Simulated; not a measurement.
# Li2O8P2Ir2, PBE: a self-consistent calculation at fixed positions

Program: an electronic-structure code (development build), plane waves with its own PAW datasets. The cell is a known structure type with other elements put in, then strained and with its atoms displaced. It was generated, and needn't be a real material.

## Input

Lengths are in Å, energies in eV and positions fractional. Keys for the starting density, mixing and convergence are left out.

```yaml
crystal:
  lattice:
    - [2.662706, 4.144337, 0.008693]
    - [2.735577, -4.192378, 0.012742]
    - [-0.0245, 0.00305, -6.209361]
  atoms:
    - { symbol: Li, position: [0.670059, 0.335723, 0.755371] }
    - { symbol: Li, position: [0.324902, 0.673867, 0.2608] }
    - { symbol: O, position: [0.252379, 0.769753, 0.955438] }
    - { symbol: O, position: [0.74105, 0.236769, 0.446281] }
    - { symbol: O, position: [0.74752, 0.260717, 0.049545] }
    - { symbol: O, position: [0.244872, 0.753573, 0.539233] }
    - { symbol: P, position: [0.355413, 0.647751, 0.742217] }
    - { symbol: P, position: [0.649613, 0.348143, 0.240017] }
    - { symbol: O, position: [0.684331, 0.759852, 0.751663] }
    - { symbol: O, position: [0.303276, 0.236438, 0.236727] }
    - { symbol: O, position: [0.760671, 0.700451, 0.247092] }
    - { symbol: O, position: [0.245544, 0.320593, 0.773288] }
    - { symbol: Ir, position: [0.997558, 0.991767, 0.005323] }
    - { symbol: Ir, position: [0.987033, 0.990611, 0.485247] }
kpoints:
  mp_grid: { grid: [4, 4, 3], shift: [0.5, 0.5, 0.5] }
magnetization:
  spin_polarized: false
scf:
  occupations: { method: fermi_dirac, width: 0.0204 }
  lower_state_search: "off"
hamiltonian:
  pseudopotentials: { kind: paw }
  xc: pbe
basis:
  ecutwfc: 420
```

## Result

- Free energy: -30328.0885 eV per cell, -2166.2920 eV per atom (its zero depends on the PAW datasets)
- Energy extrapolated to zero smearing: -30328.0816 eV per cell
- Valence electrons: 98
- k-points at the start of the run: 24
- Spin: not polarised

Electrons near each atom are the smooth valence density's integral over a sphere (radii in Å: Li 1.40, O 0.95, P 1.39, Ir 1.40). The spheres may overlap, only waves up to 11 Å⁻¹ are summed, and the values aren't ionic charges.

| Atom | Electrons |
|---|---|
| Li 1 | 3.28 |
| Li 2 | 3.43 |
| O 3 | 5.87 |
| O 4 | 5.93 |
| O 5 | 6.06 |
| O 6 | 5.92 |
| P 7 | 9.81 |
| P 8 | 10.08 |
| O 9 | 5.98 |
| O 10 | 5.92 |
| O 11 | 5.90 |
| O 12 | 5.93 |
| Ir 13 | 16.13 |
| Ir 14 | 16.05 |

Long-wave Fourier components of the smooth valence density, as its integral over the cell times exp(-iG·r), in electrons:

| h k l | d, Å | Re | Im |
|---|---|---|---|
| 0 0 1 | 6.209 | 1.45 | -2.54 |
| 0 1 0 | 4.568 | 18.5 | 1.74 |
| 1 0 0 | 4.495 | 16.9 | 1.08 |
| 1 -1 0 | 4.168 | 19.3 | -0.66 |
| 0 1 -1 | 3.692 | 5.95 | 0.67 |
| 0 1 1 | 3.667 | -6.91 | -3.66 |
| 1 0 -1 | 3.651 | -6.52 | 0.74 |
| 1 0 1 | 3.630 | 6.26 | -3.24 |
| 1 -1 1 | 3.462 | -7.29 | -2.51 |
| 1 -1 -1 | 3.459 | 9.61 | -0.80 |
| 0 0 2 | 3.105 | 10.7 | 2.15 |
| 1 1 0 | 2.699 | 24.5 | 1.91 |
| 0 1 -2 | 2.576 | 22.3 | -0.02 |
| 1 0 -2 | 2.562 | 21.1 | -0.78 |

This state isn't known to be the ground state.
